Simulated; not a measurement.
# Se2NdFe, LDA with on-site exact exchange: a self-consistent calculation at fixed positions

Program: an electronic-structure code (development build), plane waves with its own PAW datasets. The cell is a known structure type with other elements put in, at an estimated volume. It was generated, and needn't be a real material.

## Input

Lengths are in Å, energies in eV and positions fractional. Keys for the starting density, mixing and convergence are left out.

```yaml
crystal:
  lattice:
    - [1.9544119, 3.38513716, 0.0]
    - [-1.9544119, 3.38513716, 0.0]
    - [0.0, -2.25675811, 7.13391462]
  atoms:
    - { symbol: Se, position: [0.23382, 0.23382, 0.70146] }
    - { symbol: Se, position: [0.76618, 0.76618, 0.29854] }
    - { symbol: Nd, position: [0.5, 0.5, 0.5], spin: 3.0 }
    - { symbol: Fe, position: [0.0, 0.0, 0.0], spin: -4.0 }
kpoints:
  mp_grid: { grid: [5, 5, 3], shift: [0.0, 0.0, 0.5] }
magnetization:
  spin_polarized: true
scf:
  occupations: { method: fermi_dirac }
hamiltonian:
  pseudopotentials: { kind: paw }
  xc: lda
  hubbard:
    projectors: all-electron-ortho-atomic
    sites:
      - { species: Fe, l: d, exx: { coeff: 0.23 } }
      - { species: Nd, l: f, exx: { coeff: 0.25 } }
basis:
  ecutwfc: 420
```

## Result

- Free energy: -22323.4074 eV per cell, -5580.8519 eV per atom (its zero depends on the PAW datasets)
- Energy extrapolated to zero smearing: -22323.3993 eV per cell
- Valence electrons: 62
- k-points at the start of the run: 38 (the crystal's symmetry wasn't imposed)
- Spin: collinear
- Total spin moment of the cell: about 0.0 μB

Electrons near each atom are the smooth valence density's integral over a sphere (radii in Å: Se 1.40, Nd 1.40, Fe 1.40). The spheres may overlap, only waves up to 11 Å⁻¹ are summed, and the values aren't ionic charges. The spin moments are the program's own, from other spheres that don't overlap.

| Atom | Electrons | Spin moment, μB |
|---|---|---|
| Se 1 | 15.24 | 0.01 |
| Se 2 | 15.24 | 0.01 |
| Nd 3 | 11.84 | 2.88 |
| Fe 4 | 14.81 | -2.99 |

Long-wave Fourier components of the smooth valence density, as its integral over the cell times exp(-iG·r), in electrons:

| h k l | d, Å | Re | Im |
|---|---|---|---|
| 0 0 1 | 7.134 | -5.95 | 0.00 |
| 0 0 2 | 3.567 | 0.55 | 0.00 |
| 0 1 0 | 3.344 | 7.04 | 0.00 |
| 1 0 0 | 3.344 | 7.04 | 0.00 |
| 1 1 -1 | 3.344 | 7.03 | 0.00 |
| 0 1 -1 | 3.228 | -3.44 | 0.00 |
| 1 0 -1 | 3.228 | -3.44 | 0.00 |
| 1 1 0 | 3.228 | -3.45 | 0.00 |
| 0 1 1 | 2.861 | 36.7 | 0.00 |
| 1 0 1 | 2.861 | 36.7 | 0.00 |
| 1 1 -2 | 2.861 | 36.7 | 0.00 |
| 0 1 -2 | 2.655 | 14.9 | 0.00 |
| 1 0 -2 | 2.655 | 14.9 | 0.00 |
| 1 1 1 | 2.655 | 14.9 | 0.00 |

This state isn't known to be the ground state. An open f shell has many self-consistent states, and a run often ends in a higher one.
